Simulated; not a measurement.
# Mg2Pd4, PBE: a self-consistent calculation at fixed positions

Program: an electronic-structure code (development build), plane waves with its own PAW datasets. The cell is a known structure type with other elements put in, at an estimated volume. It was generated, and needn't be a real material.

## Input

Lengths are in Å, energies in eV and positions fractional. Keys for the starting density, mixing and convergence are left out.

```yaml
crystal:
  lattice:
    - [0.0, 3.602296, 3.602296]
    - [3.602296, 0.0, 3.602296]
    - [3.602296, 3.602296, 0.0]
  atoms:
    - { symbol: Mg, position: [0.375, 0.375, 0.375] }
    - { symbol: Mg, position: [0.625, 0.625, 0.625] }
    - { symbol: Pd, position: [0.0, 0.0, 0.0] }
    - { symbol: Pd, position: [0.5, 0.0, 0.0] }
    - { symbol: Pd, position: [0.0, 0.0, 0.5] }
    - { symbol: Pd, position: [0.0, 0.5, 0.0] }
kpoints:
  mp_grid: { grid: [4, 4, 4], shift: [0.0, 0.0, 0.0] }
magnetization:
  spin_polarized: false
scf:
  occupations: { method: fermi_dirac }
  lower_state_search: "off"
hamiltonian:
  pseudopotentials: { kind: paw }
  xc: pbe
basis:
  ecutwfc: 420
```

## Result

- Free energy: -31741.0929 eV per cell, -5290.1821 eV per atom (its zero depends on the PAW datasets)
- Energy extrapolated to zero smearing: -31741.0286 eV per cell
- Valence electrons: 92
- k-points at the start of the run: 8
- Spin: not polarised

Electrons near each atom are the smooth valence density's integral over a sphere (radii in Å: Mg 1.40, Pd 1.40). The spheres may overlap, only waves up to 11 Å⁻¹ are summed, and the values aren't ionic charges.

| Atom | Electrons |
|---|---|
| Mg 1 | 8.95 |
| Mg 2 | 8.95 |
| Pd 3 | 17.63 |
| Pd 4 | 17.63 |
| Pd 5 | 17.63 |
| Pd 6 | 17.63 |

Long-wave Fourier components of the smooth valence density, as the integral over the cell of the density times exp(-iG·r), in electrons:

| h k l | d, Å | Re | Im |
|---|---|---|---|
| 0 0 1 | 4.160 | 17.0 | 0.00 |
| 0 1 0 | 4.160 | 17.0 | 0.00 |
| 1 0 0 | 4.160 | 17.0 | 0.00 |
| 1 1 1 | 4.160 | -17.0 | 0.00 |
| 0 1 -1 | 2.547 | 13.0 | 0.00 |
| 1 0 -1 | 2.547 | 13.0 | 0.00 |
| 1 1 2 | 2.547 | -13.0 | 0.00 |
| 1 2 1 | 2.547 | -13.0 | 0.00 |
| 1 -1 0 | 2.547 | 13.0 | 0.00 |
| 2 1 1 | 2.547 | -13.0 | 0.00 |
| 0 1 2 | 2.172 | 25.2 | 0.00 |
| 0 2 1 | 2.172 | 25.2 | 0.00 |
| 1 0 2 | 2.172 | 25.2 | 0.00 |
| 1 1 -1 | 2.172 | -25.2 | 0.00 |

This state isn't known to be the ground state.
